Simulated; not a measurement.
# Sb2Se2I2, HSE06: a self-consistent calculation at fixed positions

Program: an electronic-structure code (development build), plane waves with its own PAW datasets. The cell is a known structure type with other elements put in, at an estimated volume. It was generated, and needn't be a real material.

## Input

Lengths are in Å, energies in eV and positions fractional. Keys for the starting density, mixing and convergence are left out.

```yaml
crystal:
  lattice:
    - [7.371904, 0.0, 0.0]
    - [0.398414, 5.809002, 3.82856]
    - [-1.147329, -0.98914, 3.82856]
  atoms:
    - { symbol: Sb, position: [0.75337, 0.51507, 0.61913] }
    - { symbol: Sb, position: [0.24663, 0.48493, 0.38087] }
    - { symbol: Se, position: [0.09445, 0.25352, 0.92048] }
    - { symbol: Se, position: [0.90555, 0.74648, 0.07952] }
    - { symbol: I, position: [0.63647, 0.20036, 0.21804] }
    - { symbol: I, position: [0.36353, 0.79964, 0.78196] }
kpoints:
  mp_grid: { grid: [2, 2, 3], shift: [0, 0, 0] }
magnetization:
  spin_polarized: false
scf:
  occupations: { method: fermi_dirac }
hamiltonian:
  pseudopotentials: { kind: paw }
  xc: hse06
basis:
  ecutwfc: 420
```

## Result

The hybrid ran on the mesh above. Its free energy and density were then corrected to a 3×3×5 mesh, by adding the change that a PBE run showed between the two meshes.

- Free energy: -38955.1737 eV per cell, -6492.5289 eV per atom (its zero depends on the PAW datasets)
- Valence electrons: 96
- k-points at the start of the run: 8
- Spin: not polarised

Electrons near each atom are the smooth valence density's integral over a sphere (radii in Å: Sb 1.40, Se 1.40, I 1.40). The spheres may overlap, only waves up to 11 Å⁻¹ are summed, and the values aren't ionic charges.

| Atom | Electrons |
|---|---|
| Sb 1 | 12.77 |
| Sb 2 | 12.77 |
| Se 3 | 14.86 |
| Se 4 | 14.86 |
| I 5 | 15.08 |
| I 6 | 15.08 |

Long-wave Fourier components of the smooth valence density, as the integral over the cell of the density times exp(-iG·r), in electrons:

| h k l | d, Å | Re | Im |
|---|---|---|---|
| 1 0 0 | 6.998 | 5.07 | 0.00 |
| 0 1 0 | 6.582 | -17.3 | 0.00 |
| 1 1 0 | 5.205 | -4.15 | 0.00 |
| 1 -1 0 | 4.468 | -8.23 | 0.00 |
| 1 0 -1 | 3.829 | 4.08 | 0.00 |
| 0 1 1 | 3.829 | 4.08 | 0.00 |
| 0 0 1 | 3.741 | 11.3 | 0.00 |
| 1 -1 -1 | 3.738 | 11.3 | 0.00 |
| 2 0 0 | 3.499 | -13.9 | 0.00 |
| 2 1 0 | 3.304 | -24.5 | 0.00 |
| 0 2 0 | 3.291 | -22.1 | 0.00 |
| 1 2 0 | 3.169 | 6.51 | 0.00 |
| 1 1 1 | 3.076 | 30.4 | 0.00 |
| 2 0 -1 | 3.074 | 30.4 | 0.00 |

This state isn't known to be the ground state.
